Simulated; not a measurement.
# B2, a composed functional: a self-consistent calculation at fixed positions

Program: an electronic-structure code (development build), plane waves with its own PAW datasets. The system is an isolated atom, molecule or cluster in a periodic box.

## Input

Lengths are in Å, energies in eV and positions fractional. Keys for the starting density, mixing and convergence are left out.

```yaml
crystal:
  lattice:
    - [10.991841, 0.0, 0.0]
    - [0.0, 11.160229, 0.0]
    - [0.0, 0.0, 11.865777]
  atoms:
    - { symbol: B, position: [0.847347, 0.30882, 0.342392] }
    - { symbol: B, position: [0.664082, 0.349072, 0.424352] }
kpoints:
  mp_grid: { grid: [1, 1, 1], shift: [0.0, 0.0, 0.0] }
magnetization:
  spin_polarized: false
scf:
  occupations: { method: fermi_dirac }
  lower_state_search: "off"
hamiltonian:
  pseudopotentials: { kind: paw }
  xc: { exchange: { rpw86: 0.23, pbe: 0.77 }, correlation: lda }
basis:
  ecutwfc: 420
```

## Result

- Free energy: -311.8905 eV per cell, -155.9453 eV per atom (its zero depends on the PAW datasets)
- Energy extrapolated to zero smearing: -311.7385 eV per cell
- Valence electrons: 6
- k-points at the start of the run: 1
- Spin: not polarised

Electrons near each atom are the smooth valence density's integral over a sphere (radii in Å: B 1.15). The spheres may overlap, only waves up to 11 Å⁻¹ are summed, and the values aren't ionic charges.

| Atom | Electrons |
|---|---|
| B 1 | 1.97 |
| B 2 | 1.97 |

Long-wave Fourier components of the smooth valence density, as its integral over the cell times exp(-iG·r), in electrons:

| h k l | d, Å | Re | Im |
|---|---|---|---|
| 0 0 1 | 11.866 | -4.04 | -3.63 |
| 0 1 0 | 11.160 | -2.64 | -4.88 |
| 1 0 0 | 10.992 | 0.16 | 4.56 |
| 0 1 1 | 8.130 | -1.14 | 4.71 |
| 0 1 -1 | 8.130 | 4.93 | 1.75 |
| 1 0 1 | 8.064 | 3.19 | -3.81 |
| 1 0 -1 | 8.064 | -2.31 | -2.39 |
| 1 1 0 | 7.831 | 3.99 | -2.35 |
| 1 -1 0 | 7.831 | -3.43 | -1.70 |
| 1 1 1 | 6.536 | -4.74 | -0.96 |
| 1 1 -1 | 6.536 | -1.08 | 3.43 |
| 1 -1 1 | 6.536 | 1.62 | 4.08 |
| 1 -1 -1 | 6.536 | 2.49 | -0.70 |
| 0 0 2 | 5.933 | 0.42 | 4.02 |

This state isn't known to be the ground state.
